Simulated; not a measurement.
# Hf2Zn4, PBE: a self-consistent calculation at fixed positions

Program: an electronic-structure code (development build), plane waves with its own PAW datasets. The cell is strained, with displaced atoms. It was generated, and needn't be a real material.

## Input

Lengths are in Å, energies in eV and positions fractional. Keys for the starting density, mixing and convergence are left out.

```yaml
crystal:
  lattice:
    - [0.076663, 3.642143, 3.520727]
    - [3.651212, 0.033496, 3.563895]
    - [3.711108, 3.745207, -0.0264]
  atoms:
    - { symbol: Hf, position: [0.957421, 0.045908, 0.972668] }
    - { symbol: Hf, position: [0.297235, 0.24088, 0.252532] }
    - { symbol: Zn, position: [0.577526, 0.699775, 0.61951] }
    - { symbol: Zn, position: [0.138614, 0.578962, 0.662394] }
    - { symbol: Zn, position: [0.622413, 0.654609, 0.062993] }
    - { symbol: Zn, position: [0.571444, 0.140385, 0.63835] }
kpoints:
  mp_grid: { grid: [5, 4, 4], shift: [0.5, 0.5, 0.0] }
magnetization:
  spin_polarized: false
scf:
  occupations: { method: methfessel_paxton, width: 0.0486 }
  lower_state_search: "off"
hamiltonian:
  pseudopotentials: { kind: paw }
  xc: pbe
basis:
  ecutwfc: 420
```

## Result

- Free energy: -44718.2548 eV per cell, -7453.0425 eV per atom (its zero depends on the PAW datasets)
- Energy extrapolated to zero smearing: -44718.2548 eV per cell
- Valence electrons: 100
- k-points at the start of the run: 40
- Spin: not polarised

Electrons near each atom are the smooth valence density's integral over a sphere (radii in Å: Hf 1.40, Zn 1.40). The spheres may overlap, only waves up to 11 Å⁻¹ are summed, and the values aren't ionic charges.

| Atom | Electrons |
|---|---|
| Hf 1 | 24.07 |
| Hf 2 | 24.06 |
| Zn 3 | 11.75 |
| Zn 4 | 11.71 |
| Zn 5 | 11.70 |
| Zn 6 | 11.81 |

Long-wave Fourier components of the smooth valence density, as its integral over the cell times exp(-iG·r), in electrons:

| h k l | d, Å | Re | Im |
|---|---|---|---|
| 0 0 1 | 4.255 | 10.6 | 1.64 |
| 1 1 1 | 4.215 | 15.5 | 6.17 |
| 0 1 0 | 4.166 | 10.1 | -12.1 |
| 1 0 0 | 4.100 | -4.40 | -6.09 |
| 1 0 1 | 3.675 | 3.78 | 14.0 |
| 0 1 1 | 3.641 | -3.76 | -2.53 |
| 1 1 0 | 3.555 | -6.68 | 3.96 |
| 1 1 2 | 2.636 | 31.3 | -4.40 |
| 0 1 -1 | 2.580 | 28.6 | -1.34 |
| 1 2 1 | 2.550 | 31.4 | 0.98 |
| 1 -1 0 | 2.539 | 26.3 | 9.16 |
| 1 0 -1 | 2.537 | 29.5 | 3.93 |
| 2 1 1 | 2.531 | 25.9 | 3.19 |
| 1 0 2 | 2.241 | 15.6 | 38.2 |

This state isn't known to be the ground state.
